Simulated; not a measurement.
# BiH3, r2SCAN: a self-consistent calculation at fixed positions

Program: an electronic-structure code (development build), plane waves with its own PAW datasets. The system is an isolated atom, molecule or cluster in a periodic box.

## Input

Lengths are in Å, energies in eV and positions fractional. Keys for the starting density, mixing and convergence are left out.

```yaml
crystal:
  lattice:
    - [11.265271, 0.0, 0.0]
    - [0.0, 10.896564, 0.0]
    - [0.0, 0.0, 11.076589]
  atoms:
    - { symbol: Bi, position: [0.454743228, 0.446798356, 0.4469464] }
    - { symbol: H, position: [0.460545536, 0.407523795, 0.59909959] }
    - { symbol: H, position: [0.605814269, 0.45361257, 0.40090041] }
    - { symbol: H, position: [0.394185731, 0.592476205, 0.433815592] }
kpoints:
  mp_grid: { grid: [1, 1, 1], shift: [0.0, 0.0, 0.0] }
magnetization:
  spin_polarized: false
scf:
  occupations: { method: gaussian, width: 0.0222 }
  lower_state_search: "off"
hamiltonian:
  pseudopotentials: { kind: paw }
  xc: r2scan
basis:
  ecutwfc: 500
```

## Result

- Free energy: -12456.7013 eV per cell, -3114.1753 eV per atom (its zero depends on the PAW datasets)
- Energy extrapolated to zero smearing: -12456.7013 eV per cell
- Valence electrons: 18
- k-points at the start of the run: 1
- Spin: not polarised

Electrons near each atom are the smooth valence density's integral over a sphere (radii in Å: Bi 1.40, H 0.66). The spheres may overlap, only waves up to 11 Å⁻¹ are summed, and the values aren't ionic charges.

| Atom | Electrons |
|---|---|
| Bi 1 | 13.09 |
| H 2 | 0.66 |
| H 3 | 0.64 |
| H 4 | 0.66 |

Long-wave Fourier components of the smooth valence density, as its integral over the cell times exp(-iG·r), in electrons:

| h k l | d, Å | Re | Im |
|---|---|---|---|
| 1 0 0 | 11.265 | -16.1 | -4.21 |
| 0 0 1 | 11.077 | -15.9 | -5.03 |
| 0 1 0 | 10.897 | -15.9 | -4.92 |
| 1 0 1 | 7.898 | 13.2 | 8.21 |
| 1 0 -1 | 7.898 | 15.2 | -0.61 |
| 1 1 0 | 7.832 | 13.3 | 8.18 |
| 1 -1 0 | 7.832 | 15.2 | -0.88 |
| 0 1 1 | 7.768 | 12.9 | 8.81 |
| 0 1 -1 | 7.768 | 15.2 | -0.21 |
| 1 1 1 | 6.395 | -9.89 | -11.1 |
| 1 1 -1 | 6.395 | -13.7 | -3.44 |
| 1 -1 1 | 6.395 | -13.6 | -3.43 |
| 1 -1 -1 | 6.395 | -13.3 | 4.77 |
| 2 0 0 | 5.633 | 11.4 | 7.02 |

This state isn't known to be the ground state.
